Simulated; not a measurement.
# Rh3K, a composed functional: a self-consistent calculation at fixed positions

Program: an electronic-structure code (development build), plane waves with its own PAW datasets. The cell is a known structure type with other elements put in, then strained and with its atoms displaced. It was generated, and needn't be a real material.

## Input

Lengths are in Å, energies in eV and positions fractional. Keys for the starting density, mixing and convergence are left out.

```yaml
crystal:
  lattice:
    - [4.413044, -0.009728, -0.020652]
    - [-0.009728, 4.396256, 0.024611]
    - [-0.020652, 0.024611, 4.418827]
  atoms:
    - { symbol: Rh, position: [0.006874, 0.46641, 0.53611] }
    - { symbol: Rh, position: [0.502006, 0.013688, 0.422983] }
    - { symbol: Rh, position: [0.511377, 0.489662, 0.999501] }
    - { symbol: K, position: [0.938768, 0.974416, 0.97479] }
kpoints:
  mp_grid: { grid: [4, 4, 4], shift: [0.0, 0.0, 0.5] }
magnetization:
  spin_polarized: false
scf:
  occupations: { method: fermi_dirac, width: 0.0831 }
  lower_state_search: "off"
hamiltonian:
  pseudopotentials: { kind: paw }
  xc: { exchange: r2scan, correlation: pbe }
basis:
  ecutwfc: 500
```

## Result

- Free energy: -20781.0773 eV per cell, -5195.2693 eV per atom (its zero depends on the PAW datasets)
- Energy extrapolated to zero smearing: -20780.9848 eV per cell
- Valence electrons: 60
- k-points at the start of the run: 32
- Spin: not polarised

Electrons near each atom are the smooth valence density's integral over a sphere (radii in Å: Rh 1.40, K 1.40). The spheres may overlap, only waves up to 11 Å⁻¹ are summed, and the values aren't ionic charges.

| Atom | Electrons |
|---|---|
| Rh 1 | 15.83 |
| Rh 2 | 15.86 |
| Rh 3 | 15.87 |
| K 4 | 8.06 |

Long-wave Fourier components of the smooth valence density, as its integral over the cell times exp(-iG·r), in electrons:

| h k l | d, Å | Re | Im |
|---|---|---|---|
| 0 0 1 | 4.418 | -5.12 | -2.19 |
| 1 0 0 | 4.413 | -7.39 | 3.04 |
| 0 1 0 | 4.396 | -6.75 | -3.85 |
| 1 0 -1 | 3.137 | -7.11 | -5.36 |
| 0 1 1 | 3.134 | -5.21 | -3.58 |
| 1 -1 0 | 3.121 | -5.67 | 1.60 |
| 1 0 1 | 3.108 | -7.32 | 11.4 |
| 1 1 0 | 3.108 | -6.35 | 1.87 |
| 0 1 -1 | 3.099 | -5.08 | 9.96 |
| 1 -1 -1 | 2.567 | 31.1 | -4.96 |
| 1 1 1 | 2.543 | 30.0 | 5.61 |
| 1 1 -1 | 2.540 | 29.1 | -0.02 |
| 1 -1 1 | 2.532 | 28.7 | 0.95 |
| 0 0 2 | 2.209 | 22.4 | 4.09 |

This state isn't known to be the ground state.
